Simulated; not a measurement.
# CoN2C2S2, PBE: a self-consistent calculation at fixed positions

Program: an electronic-structure code (development build), plane waves with its own PAW datasets. The cell is strained, with displaced atoms. It was generated, and needn't be a real material.

## Input

Lengths are in Å, energies in eV and positions fractional. Keys for the starting density, mixing and convergence are left out.

```yaml
crystal:
  lattice:
    - [0.003171, 3.669174, -0.00426]
    - [5.246965, -1.830051, 0.003204]
    - [1.717716, 0.008251, -5.836641]
  atoms:
    - { symbol: Co, position: [0.016657, 0.999081, 0.021166] }
    - { symbol: "N", position: [0.858138, 0.737835, 0.812369] }
    - { symbol: "N", position: [0.121254, 0.285168, 0.179748] }
    - { symbol: C, position: [0.763175, 0.522777, 0.775417] }
    - { symbol: C, position: [0.27393, 0.485053, 0.222982] }
    - { symbol: S, position: [0.624825, 0.246866, 0.736479] }
    - { symbol: S, position: [0.347622, 0.741129, 0.26005] }
kpoints:
  mp_grid: { grid: [5, 4, 3], shift: [0.5, 0.5, 0.0] }
magnetization:
  spin_polarized: true
  magnetic_field: 307.13
scf:
  occupations: { method: fermi_dirac }
hamiltonian:
  pseudopotentials: { kind: paw }
  xc: pbe
basis:
  ecutwfc: 420
```

## Result

- Free energy: -8196.6244 eV per cell, -1170.9463 eV per atom (its zero depends on the PAW datasets)
- Energy extrapolated to zero smearing: -8196.5632 eV per cell
- Valence electrons: 47
- k-points at the start of the run: 30
- Spin: collinear
- Total spin moment of the cell: about 2.9 μB

Electrons near each atom are the smooth valence density's integral over a sphere (radii in Å: Co 1.39, N 1.02, C 1.06, S 1.32). The spheres may overlap, only waves up to 11 Å⁻¹ are summed, and the values aren't ionic charges. The spin moments are the program's own, from other spheres that don't overlap.

| Atom | Electrons | Spin moment, μB |
|---|---|---|
| Co 1 | 16.39 | 2.17 |
| N 2 | 5.22 | 0.05 |
| N 3 | 5.35 | 0.06 |
| C 4 | 4.90 | 0.00 |
| C 5 | 5.25 | 0.00 |
| S 6 | 5.88 | 0.04 |
| S 7 | 6.15 | 0.03 |

Long-wave Fourier components of the smooth valence density, as its integral over the cell times exp(-iG·r), in electrons:

| h k l | d, Å | Re | Im |
|---|---|---|---|
| 0 0 1 | 5.837 | 19.3 | -1.94 |
| 0 1 0 | 5.035 | 7.17 | 0.33 |
| 0 1 1 | 4.490 | 12.7 | -1.02 |
| 1 0 0 | 3.449 | 14.0 | -1.43 |
| 1 -1 0 | 3.446 | 13.8 | -1.06 |
| 0 1 -1 | 3.371 | 12.8 | 1.05 |
| 1 0 1 | 3.107 | 1.09 | -3.14 |
| 1 -1 -1 | 3.099 | 1.79 | 0.18 |
| 0 0 2 | 2.918 | -1.48 | -3.63 |
| 0 1 2 | 2.906 | 11.1 | -3.17 |
| 1 -1 1 | 2.852 | 25.5 | -2.09 |
| 1 0 -1 | 2.848 | 26.1 | 0.34 |
| 0 2 1 | 2.593 | 12.3 | -1.41 |
| 0 2 0 | 2.518 | 5.63 | 0.46 |

This state isn't known to be the ground state.
